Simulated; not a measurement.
# AgHg2Au, LDA: a self-consistent calculation at fixed positions

Program: an electronic-structure code (development build), plane waves with its own PAW datasets. The cell is a known structure type with other elements put in, then strained and with its atoms displaced. It was generated, and needn't be a real material.

## Input

Lengths are in Å, energies in eV and positions fractional. Keys for the starting density, mixing and convergence are left out.

```yaml
crystal:
  lattice:
    - [-0.007406, 3.371515, 3.363892]
    - [3.469263, -0.034207, 3.390692]
    - [3.380431, 3.309484, 0.054625]
  atoms:
    - { symbol: Ag, position: [0.94915, 0.058002, 0.035853] }
    - { symbol: Hg, position: [0.280491, 0.305429, 0.26415] }
    - { symbol: Hg, position: [0.807145, 0.643523, 0.774069] }
    - { symbol: Au, position: [0.476352, 0.481762, 0.500309] }
kpoints:
  mp_grid: { grid: [5, 5, 5], shift: [0.0, 0.5, 0.0] }
magnetization:
  spin_polarized: false
scf:
  occupations: { method: gaussian, width: 0.0261 }
  lower_state_search: "off"
hamiltonian:
  pseudopotentials: { kind: paw }
  xc: lda
basis:
  ecutwfc: 420
```

## Result

- Free energy: -47365.8275 eV per cell, -11841.4569 eV per atom (its zero depends on the PAW datasets)
- Energy extrapolated to zero smearing: -47365.8273 eV per cell
- Valence electrons: 78
- k-points at the start of the run: 63
- Spin: not polarised

Electrons near each atom are the smooth valence density's integral over a sphere (radii in Å: Ag 1.40, Hg 1.40, Au 1.40). The spheres may overlap, only waves up to 11 Å⁻¹ are summed, and the values aren't ionic charges.

| Atom | Electrons |
|---|---|
| Ag 1 | 18.28 |
| Hg 2 | 18.83 |
| Hg 3 | 18.85 |
| Au 4 | 18.01 |

Long-wave Fourier components of the smooth valence density, as its integral over the cell times exp(-iG·r), in electrons:

| h k l | d, Å | Re | Im |
|---|---|---|---|
| 0 1 0 | 3.957 | -14.7 | -9.26 |
| 1 0 0 | 3.917 | 2.40 | 1.87 |
| 1 1 1 | 3.905 | 11.7 | -10.3 |
| 0 0 1 | 3.822 | 1.16 | -3.35 |
| 0 1 1 | 3.427 | -0.11 | -7.20 |
| 1 0 1 | 3.357 | 1.29 | 13.6 |
| 1 1 0 | 3.349 | 1.35 | 5.56 |
| 1 -1 0 | 2.433 | 32.6 | -0.10 |
| 1 2 1 | 2.425 | 29.5 | -3.72 |
| 2 1 1 | 2.381 | 35.0 | -5.01 |
| 1 0 -1 | 2.367 | 37.0 | 3.64 |
| 1 1 2 | 2.364 | 34.8 | -8.88 |
| 0 1 -1 | 2.360 | 35.1 | 4.24 |
| 0 2 1 | 2.087 | 11.3 | -6.19 |

This state isn't known to be the ground state.
